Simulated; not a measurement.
# As2Sn2Au2, PBE: a self-consistent calculation at fixed positions

Program: an electronic-structure code (development build), plane waves with its own PAW datasets. The cell is disordered. It was generated, and needn't be a real material.

## Input

Lengths are in Å, energies in eV and positions fractional. Keys for the starting density, mixing and convergence are left out.

```yaml
crystal:
  lattice:
    - [5.518786, -0.228036, -0.750064]
    - [0.404663, 5.680147, 0.79668]
    - [-0.422205, 0.928857, 4.779389]
  atoms:
    - { symbol: As, position: [0.762278, 0.898237, 0.262503] }
    - { symbol: As, position: [0.841733, 0.59965, 0.858717] }
    - { symbol: Sn, position: [0.251107, 0.219618, 0.051742] }
    - { symbol: Sn, position: [0.192715, 0.548213, 0.414096] }
    - { symbol: Au, position: [0.699182, 0.338945, 0.441986] }
    - { symbol: Au, position: [0.397186, 0.919109, 0.701613] }
kpoints:
  mp_grid: { grid: [4, 4, 4], shift: [0.5, 0.5, 0.0] }
magnetization:
  spin_polarized: false
scf:
  occupations: { method: fermi_dirac }
  lower_state_search: "off"
hamiltonian:
  pseudopotentials: { kind: paw }
  xc: pbe
basis:
  ecutwfc: 420
```

## Result

- Free energy: -48057.8655 eV per cell, -8009.6442 eV per atom (its zero depends on the PAW datasets)
- Energy extrapolated to zero smearing: -48057.8138 eV per cell
- Valence electrons: 96
- k-points at the start of the run: 32
- Spin: not polarised

Electrons near each atom are the smooth valence density's integral over a sphere (radii in Å: As 1.40, Sn 1.40, Au 1.40). The spheres may overlap, only waves up to 11 Å⁻¹ are summed, and the values aren't ionic charges.

| Atom | Electrons |
|---|---|
| As 1 | 13.71 |
| As 2 | 13.78 |
| Sn 3 | 12.12 |
| Sn 4 | 12.15 |
| Au 5 | 17.72 |
| Au 6 | 17.71 |

Long-wave Fourier components of the smooth valence density, as its integral over the cell times exp(-iG·r), in electrons:

| h k l | d, Å | Re | Im |
|---|---|---|---|
| 0 1 0 | 5.432 | -3.29 | 1.66 |
| 1 0 0 | 5.410 | -5.99 | 7.27 |
| 0 0 1 | 4.498 | -11.0 | -2.45 |
| 0 1 1 | 4.208 | -4.46 | 3.60 |
| 1 1 0 | 4.015 | -19.4 | -2.70 |
| 1 0 -1 | 3.959 | -0.63 | 0.77 |
| 1 -1 0 | 3.674 | -10.8 | -9.53 |
| 1 -1 -1 | 3.606 | 7.12 | 11.0 |
| 1 0 1 | 3.110 | 15.2 | -10.9 |
| 1 1 1 | 3.095 | 2.30 | -13.5 |
| 0 1 -1 | 3.013 | 14.0 | -0.07 |
| 1 1 -1 | 2.905 | -44.7 | 2.15 |
| 0 2 1 | 2.760 | 0.00 | -11.4 |
| 0 2 0 | 2.716 | 5.78 | 11.8 |

This state isn't known to be the ground state.
